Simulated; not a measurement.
# CuHg2Ti, PBE: a self-consistent calculation at fixed positions

Program: an electronic-structure code (development build), plane waves with its own PAW datasets. The cell is strained, with displaced atoms. It was generated, and needn't be a real material.

## Input

Lengths are in Å, energies in eV and positions fractional. Keys for the starting density, mixing and convergence are left out.

```yaml
crystal:
  lattice:
    - [0.030162, 3.219506, 3.155083]
    - [3.186468, 0.00932, 3.175925]
    - [3.171146, 3.225027, 0.024641]
  atoms:
    - { symbol: Cu, position: [0.466032, 0.551812, 0.496478] }
    - { symbol: Hg, position: [0.76269, 0.760156, 0.688386] }
    - { symbol: Hg, position: [0.959932, 0.006224, 0.998528] }
    - { symbol: Ti, position: [0.28966, 0.299687, 0.197462] }
kpoints:
  mp_grid: { grid: [5, 5, 5], shift: [0.5, 0.0, 0.0] }
magnetization:
  spin_polarized: false
scf:
  occupations: { method: fermi_dirac }
  lower_state_search: "off"
hamiltonian:
  pseudopotentials: { kind: paw }
  xc: pbe
basis:
  ecutwfc: 420
```

## Result

- Free energy: -36750.0186 eV per cell, -9187.5047 eV per atom (its zero depends on the PAW datasets)
- Energy extrapolated to zero smearing: -36749.9816 eV per cell
- Valence electrons: 71
- k-points at the start of the run: 63
- Spin: not polarised

Electrons near each atom are the smooth valence density's integral over a sphere (radii in Å: Cu 1.40, Hg 1.40, Ti 1.40). The spheres may overlap, only waves up to 11 Å⁻¹ are summed, and the values aren't ionic charges.

| Atom | Electrons |
|---|---|
| Cu 1 | 18.67 |
| Hg 2 | 18.93 |
| Hg 3 | 19.03 |
| Ti 4 | 10.99 |

Long-wave Fourier components of the smooth valence density, as its integral over the cell times exp(-iG·r), in electrons:

| h k l | d, Å | Re | Im |
|---|---|---|---|
| 1 1 1 | 3.694 | 3.81 | -1.25 |
| 0 1 0 | 3.680 | -2.23 | 10.9 |
| 0 0 1 | 3.656 | -4.08 | 5.20 |
| 1 0 0 | 3.647 | -2.45 | 6.45 |
| 1 0 1 | 3.218 | 7.11 | 2.32 |
| 0 1 1 | 3.163 | 7.32 | -9.14 |
| 1 1 0 | 3.153 | 8.28 | 7.04 |
| 1 1 2 | 2.261 | 34.4 | 7.25 |
| 2 1 1 | 2.253 | 34.4 | 4.64 |
| 0 1 -1 | 2.251 | 33.5 | -12.0 |
| 1 -1 0 | 2.251 | 34.1 | 9.19 |
| 1 2 1 | 2.249 | 34.1 | -4.56 |
| 1 0 -1 | 2.217 | 33.3 | -2.52 |
| 2 1 2 | 1.939 | -9.02 | 3.42 |

This state isn't known to be the ground state.
